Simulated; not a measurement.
# HgGeAu, LDA with spin-orbit coupling: a self-consistent calculation at fixed positions

Program: an electronic-structure code (development build), plane waves with its own PAW datasets. The cell is a known structure type with other elements put in, then strained and with its atoms displaced. It was generated, and needn't be a real material.

## Input

Lengths are in Å, energies in eV and positions fractional. Keys for the starting density, mixing and convergence are left out.

```yaml
crystal:
  lattice:
    - [0.115403, 3.044615, 3.102147]
    - [3.092107, 0.079707, 3.137843]
    - [3.077889, 3.066092, 0.093925]
  atoms:
    - { symbol: Hg, position: [0.481264, 0.501406, 0.51895] }
    - { symbol: Ge, position: [0.024945, 0.958843, 0.042005] }
    - { symbol: Au, position: [0.251873, 0.237756, 0.223149] }
kpoints:
  mp_grid: { grid: [5, 5, 5], shift: [0.5, 0.0, 0.5] }
magnetization:
  noncollinear: true
  spin_orbit: true
scf:
  occupations: { method: fermi_dirac }
hamiltonian:
  pseudopotentials: { kind: paw_fr }
  xc: lda
basis:
  ecutwfc: 420
```

## Result

- Free energy: -30677.4696 eV per cell, -10225.8232 eV per atom (its zero depends on the PAW datasets)
- Energy extrapolated to zero smearing: -30677.4500 eV per cell
- Valence electrons: 53
- k-points at the start of the run: 63
- Spin: spinor wavefunctions, with every site's spin moment under 0.01 μB

Electrons near each atom are the smooth valence density's integral over a sphere (radii in Å: Hg 1.40, Ge 1.40, Au 1.40). The spheres may overlap, only waves up to 11 Å⁻¹ are summed, and the values aren't ionic charges.

| Atom | Electrons |
|---|---|
| Hg 1 | 18.93 |
| Ge 2 | 13.01 |
| Au 3 | 18.29 |

Long-wave Fourier components of the smooth valence density, as its integral over the cell times exp(-iG·r), in electrons:

| h k l | d, Å | Re | Im |
|---|---|---|---|
| 1 1 1 | 3.619 | -6.94 | 11.5 |
| 0 1 0 | 3.494 | -2.87 | -10.3 |
| 0 0 1 | 3.475 | -1.55 | -13.9 |
| 1 0 0 | 3.441 | -3.65 | -16.2 |
| 1 1 0 | 3.071 | 10.5 | 1.60 |
| 0 1 1 | 3.024 | 10.7 | -4.52 |
| 1 0 1 | 3.014 | 9.76 | -5.79 |
| 1 2 1 | 2.201 | 24.4 | 3.07 |
| 1 1 2 | 2.171 | 23.1 | -1.20 |
| 2 1 1 | 2.171 | 23.8 | 0.27 |
| 0 1 -1 | 2.132 | 22.8 | 4.04 |
| 1 0 -1 | 2.111 | 23.2 | 1.41 |
| 1 -1 0 | 2.100 | 22.7 | -2.66 |
| 2 2 1 | 1.883 | 1.81 | -7.07 |

This state isn't known to be the ground state.
